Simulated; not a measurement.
# Li2Co3RhGe2, PBE: a self-consistent calculation at fixed positions

Program: an electronic-structure code (development build), plane waves with its own PAW datasets. The cell is a crystal's, with a point defect. It was generated, and needn't be a real material.

## Input

Lengths are in Å, energies in eV and positions fractional. Keys for the starting density, mixing and convergence are left out.

```yaml
crystal:
  lattice:
    - [-2.913131, 5.849969, 3.003258]
    - [2.964275, 0.045205, 2.963991]
    - [2.985586, 2.949265, 0.023894]
  atoms:
    - { symbol: Li, position: [0.245967, 0.745441, 0.500806] }
    - { symbol: Li, position: [0.762991, 0.271749, 0.494815] }
    - { symbol: Co, position: [0.123303, 0.406301, 0.235436] }
    - { symbol: Co, position: [0.631433, 0.868804, 0.266494] }
    - { symbol: Rh, position: [0.389999, 0.139461, 0.737251] }
    - { symbol: Co, position: [0.865737, 0.609517, 0.767381] }
    - { symbol: Ge, position: [0.001319, 0.995736, 0.996786] }
    - { symbol: Ge, position: [0.497528, 0.48891, 0.983766] }
kpoints:
  mp_grid: { grid: [3, 5, 5], shift: [0.5, 0.0, 0.5] }
magnetization:
  spin_polarized: false
scf:
  occupations: { method: fermi_dirac }
  lower_state_search: "off"
hamiltonian:
  pseudopotentials: { kind: paw }
  xc: pbe
basis:
  ecutwfc: 420
```

## Result

- Free energy: -30782.4675 eV per cell, -3847.8084 eV per atom (its zero depends on the PAW datasets)
- Energy extrapolated to zero smearing: -30782.3744 eV per cell
- Valence electrons: 102
- k-points at the start of the run: 38
- Spin: not polarised

Electrons near each atom are the smooth valence density's integral over a sphere (radii in Å: Li 1.40, Co 1.39, Rh 1.40, Ge 1.40). The spheres may overlap, only waves up to 11 Å⁻¹ are summed, and the values aren't ionic charges.

| Atom | Electrons |
|---|---|
| Li 1 | 3.32 |
| Li 2 | 3.39 |
| Co 3 | 16.68 |
| Co 4 | 16.68 |
| Rh 5 | 16.40 |
| Co 6 | 16.64 |
| Ge 7 | 13.26 |
| Ge 8 | 13.39 |

Long-wave Fourier components of the smooth valence density, as its integral over the cell times exp(-iG·r), in electrons:

| h k l | d, Å | Re | Im |
|---|---|---|---|
| 1 0 0 | 6.806 | -0.43 | 2.33 |
| 0 1 1 | 3.590 | -0.20 | -1.98 |
| 0 1 0 | 3.550 | -5.20 | 1.33 |
| 1 0 1 | 3.537 | 1.59 | -2.13 |
| 1 1 1 | 3.443 | 18.6 | 4.12 |
| 0 0 1 | 3.406 | 16.9 | -0.37 |
| 2 0 0 | 3.403 | 16.4 | -1.46 |
| 1 -1 0 | 3.373 | 14.2 | 0.26 |
| 1 -1 -1 | 2.962 | -25.2 | -3.76 |
| 1 1 0 | 2.962 | -24.8 | 3.06 |
| 2 0 1 | 2.925 | -24.8 | 3.09 |
| 2 1 1 | 2.728 | 2.98 | -0.23 |
| 1 0 -1 | 2.715 | 5.11 | 0.42 |
| 2 -1 0 | 2.676 | -0.67 | 1.90 |

This state isn't known to be the ground state.
